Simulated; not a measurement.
# Cr2O8Mn4, PBE +U: a self-consistent calculation at fixed positions

Program: an electronic-structure code (development build), plane waves with its own PAW datasets. The cell is a known structure type with other elements put in, at an estimated volume. It was generated, and needn't be a real material.

## Input

Lengths are in Å, energies in eV and positions fractional. Keys for the starting density, mixing and convergence are left out.

```yaml
crystal:
  lattice:
    - [0.0, 4.08974198, 4.08974198]
    - [4.08974198, 0.0, 4.08974198]
    - [4.08974198, 4.08974198, 0.0]
  atoms:
    - { symbol: Cr, position: [0.0, 0.0, 0.0] }
    - { symbol: Cr, position: [0.25, 0.25, 0.25] }
    - { symbol: O, position: [0.382, 0.382, 0.382] }
    - { symbol: O, position: [0.396, 0.868, 0.868] }
    - { symbol: O, position: [0.382, 0.382, 0.854] }
    - { symbol: O, position: [0.868, 0.396, 0.868] }
    - { symbol: O, position: [0.854, 0.382, 0.382] }
    - { symbol: O, position: [0.868, 0.868, 0.868] }
    - { symbol: O, position: [0.382, 0.854, 0.382] }
    - { symbol: O, position: [0.868, 0.868, 0.396] }
    - { symbol: Mn, position: [0.625, 0.625, 0.625] }
    - { symbol: Mn, position: [0.125, 0.625, 0.625] }
    - { symbol: Mn, position: [0.625, 0.625, 0.125] }
    - { symbol: Mn, position: [0.625, 0.125, 0.625] }
kpoints:
  mp_grid: { grid: [4, 4, 4], shift: [0.0, 0.0, 0.0] }
magnetization:
  spin_polarized: true
scf:
  occupations: { method: gaussian, width: 0.0126 }
hamiltonian:
  pseudopotentials: { kind: paw }
  xc: pbe
  hubbard:
    projectors: all-electron-ortho-atomic
    sites:
      - { species: Cr, l: d, u_eff: 1.07 }
      - { species: Mn, l: d, u_eff: 1.87 }
basis:
  ecutwfc: 420
```

## Result

- Free energy: -26885.7513 eV per cell, -1920.4108 eV per atom (its zero depends on the PAW datasets)
- Energy extrapolated to zero smearing: -26885.7510 eV per cell
- Valence electrons: 136
- k-points at the start of the run: 36 (the crystal's symmetry wasn't imposed)
- Spin: collinear
- Total spin moment of the cell: about 14.5 μB

Electrons near each atom are the smooth valence density's integral over a sphere (radii in Å: Cr 1.40, O 0.95, Mn 1.40). The spheres may overlap, only waves up to 11 Å⁻¹ are summed, and the values aren't ionic charges. The spin moments are the program's own, from other spheres that don't overlap.

| Atom | Electrons | Spin moment, μB |
|---|---|---|
| Cr 1 | 14.32 | 2.31 |
| Cr 2 | 14.32 | 2.31 |
| O 3 | 5.82 | 0.01 |
| O 4 | 5.81 | 0.03 |
| O 5 | 5.82 | 0.00 |
| O 6 | 5.82 | 0.00 |
| O 7 | 5.81 | 0.03 |
| O 8 | 5.82 | 0.01 |
| O 9 | 5.82 | 0.00 |
| O 10 | 5.82 | 0.00 |
| Mn 11 | 15.22 | 3.59 |
| Mn 12 | 15.27 | -3.59 |
| Mn 13 | 15.22 | 3.59 |
| Mn 14 | 15.22 | 3.59 |

Long-wave Fourier components of the smooth valence density, as its integral over the cell times exp(-iG·r), in electrons:

| h k l | d, Å | Re | Im |
|---|---|---|---|
| 0 0 1 | 4.722 | -8.24 | 8.24 |
| 0 1 0 | 4.722 | -8.24 | 8.24 |
| 1 0 0 | 4.722 | -8.20 | 8.20 |
| 1 1 1 | 4.722 | -8.24 | -8.24 |
| 0 1 1 | 4.090 | 0.00 | -0.07 |
| 1 0 1 | 4.090 | 0.00 | 0.07 |
| 1 1 0 | 4.090 | 0.00 | 0.06 |
| 1 2 1 | 2.892 | 18.4 | 0.00 |
| 2 1 1 | 2.892 | 18.4 | 0.00 |
| 0 1 -1 | 2.892 | 18.4 | 0.00 |
| 1 0 -1 | 2.892 | 18.4 | 0.00 |
| 1 1 2 | 2.892 | 18.4 | 0.00 |
| 1 -1 0 | 2.892 | 18.3 | 0.00 |
| 0 1 2 | 2.466 | 20.5 | 20.5 |

This state isn't known to be the ground state.
